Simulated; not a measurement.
# Si, PBE: a self-consistent calculation at fixed positions

Program: an electronic-structure code (development build), plane waves with its own PAW datasets. The cell is a known structure type with other elements put in, at an estimated volume. It was generated, and needn't be a real material.

## Input

Lengths are in Å, energies in eV and positions fractional. Keys for the starting density, mixing and convergence are left out.

```yaml
crystal:
  lattice:
    - [0.0, 2.648343, 0.0]
    - [2.648343, 0.0, 0.0]
    - [1.324172, 1.324172, -2.102264]
  atoms:
    - { symbol: Si, position: [0.0, 0.0, 0.0] }
kpoints:
  mp_grid: { grid: [8, 8, 8], shift: [0.0, 0.0, 0.5] }
magnetization:
  spin_polarized: false
scf:
  occupations: { method: fermi_dirac, width: 0.0251 }
  lower_state_search: "off"
hamiltonian:
  pseudopotentials: { kind: paw }
  xc: pbe
basis:
  ecutwfc: 420
```

## Result

- Free energy: -635.3086 eV per cell, -635.3086 eV per atom (its zero depends on the PAW datasets)
- Energy extrapolated to zero smearing: -635.3081 eV per cell
- Valence electrons: 4
- k-points at the start of the run: 56
- Spin: not polarised

Electrons near each atom are the smooth valence density's integral over a sphere (radii in Å: Si 1.40). The spheres may overlap, only waves up to 11 Å⁻¹ are summed, and the values aren't ionic charges.

| Atom | Electrons |
|---|---|
| Si 1 | 3.34 |

Long-wave Fourier components of the smooth valence density, as its integral over the cell times exp(-iG·r), in electrons:

| h k l | d, Å | Re | Im |
|---|---|---|---|
| 0 1 0 | 2.241 | 0.22 | 0.00 |
| 0 1 1 | 2.241 | 0.22 | 0.00 |
| 1 0 0 | 2.241 | 0.22 | 0.00 |
| 1 0 1 | 2.241 | 0.22 | 0.00 |
| 0 0 1 | 2.102 | 0.12 | 0.00 |
| 1 1 1 | 1.873 | -0.11 | 0.00 |
| 1 -1 0 | 1.873 | -0.11 | 0.00 |
| 1 1 0 | 1.398 | -0.15 | 0.00 |
| 1 1 2 | 1.398 | -0.15 | 0.00 |
| 1 -1 1 | 1.398 | -0.15 | 0.00 |
| 1 -1 -1 | 1.398 | -0.15 | 0.00 |
| 0 2 1 | 1.324 | -0.12 | 0.00 |
| 2 0 1 | 1.324 | -0.12 | 0.00 |
| 0 1 2 | 1.239 | -0.11 | 0.00 |

This state isn't known to be the ground state.
